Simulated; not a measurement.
# C4Mo8, RPBE: a self-consistent calculation at fixed positions

Program: an electronic-structure code (development build), plane waves with its own PAW datasets. The cell is strained, with displaced atoms. It was generated, and needn't be a real material.

## Input

Lengths are in Å, energies in eV and positions fractional. Keys for the starting density, mixing and convergence are left out.

```yaml
crystal:
  lattice:
    - [4.930338, 0.005751, 0.052082]
    - [0.007318, 6.143703, 0.023524]
    - [0.057306, 0.020342, 5.474847]
  atoms:
    - { symbol: C, position: [0.987012, 0.38879, 0.285054] }
    - { symbol: C, position: [0.490483, 0.150612, 0.737436] }
    - { symbol: C, position: [0.003006, 0.618258, 0.764338] }
    - { symbol: C, position: [0.543482, 0.878007, 0.259036] }
    - { symbol: Mo, position: [0.247426, 0.141551, 0.074854] }
    - { symbol: Mo, position: [0.29835, 0.415699, 0.58968] }
    - { symbol: Mo, position: [0.736516, 0.368597, 0.911097] }
    - { symbol: Mo, position: [0.724275, 0.149699, 0.442886] }
    - { symbol: Mo, position: [0.73698, 0.903984, 0.909497] }
    - { symbol: Mo, position: [0.726556, 0.621028, 0.445865] }
    - { symbol: Mo, position: [0.224954, 0.624321, 0.07338] }
    - { symbol: Mo, position: [0.236924, 0.902529, 0.560081] }
kpoints:
  mp_grid: { grid: [4, 3, 4], shift: [0.5, 0.5, 0.5] }
magnetization:
  spin_polarized: false
scf:
  occupations: { method: gaussian, width: 0.0973 }
  lower_state_search: "off"
hamiltonian:
  pseudopotentials: { kind: paw }
  xc: rpbe
basis:
  ecutwfc: 420
```

## Result

- Free energy: -40711.7278 eV per cell, -3392.6440 eV per atom (its zero depends on the PAW datasets)
- Energy extrapolated to zero smearing: -40711.7088 eV per cell
- Valence electrons: 128
- k-points at the start of the run: 24
- Spin: not polarised

Electrons near each atom are the smooth valence density's integral over a sphere (radii in Å: C 1.06, Mo 1.40). The spheres may overlap, only waves up to 11 Å⁻¹ are summed, and the values aren't ionic charges.

| Atom | Electrons |
|---|---|
| C 1 | 3.91 |
| C 2 | 4.28 |
| C 3 | 3.99 |
| C 4 | 3.91 |
| Mo 5 | 12.56 |
| Mo 6 | 12.93 |
| Mo 7 | 12.79 |
| Mo 8 | 13.01 |
| Mo 9 | 12.68 |
| Mo 10 | 12.88 |
| Mo 11 | 12.68 |
| Mo 12 | 12.58 |

Long-wave Fourier components of the smooth valence density, as its integral over the cell times exp(-iG·r), in electrons:

| h k l | d, Å | Re | Im |
|---|---|---|---|
| 0 1 0 | 6.144 | -2.07 | -3.78 |
| 0 0 1 | 5.474 | -2.93 | 4.55 |
| 1 0 0 | 4.929 | -5.64 | 1.26 |
| 0 1 1 | 4.102 | 2.61 | -1.89 |
| 0 1 -1 | 4.072 | 0.39 | -0.91 |
| 1 1 0 | 3.849 | -3.35 | 5.00 |
| 1 -1 0 | 3.841 | -7.99 | -2.58 |
| 1 0 1 | 3.702 | 1.99 | -3.97 |
| 1 0 -1 | 3.625 | 6.98 | -0.28 |
| 1 1 1 | 3.180 | -12.7 | 5.25 |
| 1 -1 1 | 3.161 | 4.16 | 4.87 |
| 1 -1 -1 | 3.127 | -7.03 | 2.02 |
| 1 1 -1 | 3.118 | 4.60 | 0.38 |
| 0 2 0 | 3.072 | 5.17 | -1.36 |

This state isn't known to be the ground state.
